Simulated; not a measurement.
# Cs2MoCl6, r2SCAN with spin-orbit coupling: a self-consistent calculation at fixed positions

Program: an electronic-structure code (development build), plane waves with its own PAW datasets. The cell is strained, with displaced atoms. It was generated, and needn't be a real material.

## Input

Lengths are in Å, energies in eV and positions fractional. Keys for the starting density, mixing and convergence are left out.

```yaml
crystal:
  lattice:
    - [0.004286, 5.187005, 5.163515]
    - [5.244485, -0.01789, 5.185691]
    - [5.184695, 5.149392, 0.0419]
  atoms:
    - { symbol: Cs, position: [0.194222, 0.281756, 0.257496] }
    - { symbol: Cs, position: [0.734241, 0.794614, 0.725252] }
    - { symbol: Mo, position: [0.998253, 0.028244, 0.965165] }
    - { symbol: Cl, position: [0.256789, 0.737085, 0.284069] }
    - { symbol: Cl, position: [0.178619, 0.764915, 0.802404] }
    - { symbol: Cl, position: [0.791402, 0.217702, 0.750034] }
    - { symbol: Cl, position: [0.783401, 0.270408, 0.219125] }
    - { symbol: Cl, position: [0.263486, 0.248265, 0.737822] }
    - { symbol: Cl, position: [0.772738, 0.824904, 0.195631] }
kpoints:
  mp_grid: { grid: [3, 3, 3], shift: [0.0, 0.0, 0.0] }
magnetization:
  noncollinear: true
  spin_orbit: true
scf:
  occupations: { method: methfessel_paxton, width: 0.0131 }
hamiltonian:
  pseudopotentials: { kind: paw_fr }
  xc: r2scan
basis:
  ecutwfc: 500
```

## Result

- Free energy: -22820.2387 eV per cell, -2535.5821 eV per atom (its zero depends on the PAW datasets)
- Energy extrapolated to zero smearing: -22820.2388 eV per cell
- Valence electrons: 74
- k-points at the start of the run: 14
- Spin: spinor wavefunctions, with every site's spin moment under 0.01 μB

Electrons near each atom are the smooth valence density's integral over a sphere (radii in Å: Cs 1.40, Mo 1.40, Cl 1.28). The spheres may overlap, only waves up to 11 Å⁻¹ are summed, and the values aren't ionic charges.

| Atom | Electrons |
|---|---|
| Cs 1 | 6.69 |
| Cs 2 | 6.68 |
| Mo 3 | 12.66 |
| Cl 4 | 6.16 |
| Cl 5 | 6.30 |
| Cl 6 | 6.35 |
| Cl 7 | 6.20 |
| Cl 8 | 6.20 |
| Cl 9 | 6.34 |

Long-wave Fourier components of the smooth valence density, as the integral over the cell of the density times exp(-iG·r), in electrons:

| h k l | d, Å | Re | Im |
|---|---|---|---|
| 0 1 0 | 6.020 | 15.2 | -2.64 |
| 1 1 1 | 5.993 | 10.6 | 0.19 |
| 1 0 0 | 5.986 | 18.6 | 0.54 |
| 0 0 1 | 5.929 | 13.3 | 2.46 |
| 0 1 1 | 5.212 | 10.8 | 4.75 |
| 1 0 1 | 5.177 | 10.6 | 3.80 |
| 1 1 0 | 5.153 | 10.8 | 1.97 |
| 1 -1 0 | 3.693 | 8.28 | 7.12 |
| 1 2 1 | 3.687 | 9.52 | 1.92 |
| 2 1 1 | 3.659 | 7.92 | 7.76 |
| 1 1 2 | 3.653 | 8.49 | 6.99 |
| 0 1 -1 | 3.645 | 8.57 | -4.98 |
| 1 0 -1 | 3.642 | 9.85 | 0.59 |
| 0 2 1 | 3.157 | 10.5 | -0.89 |

A later search on this cell and these settings reached a state 103 meV per atom lower, so the state above isn't the ground state.
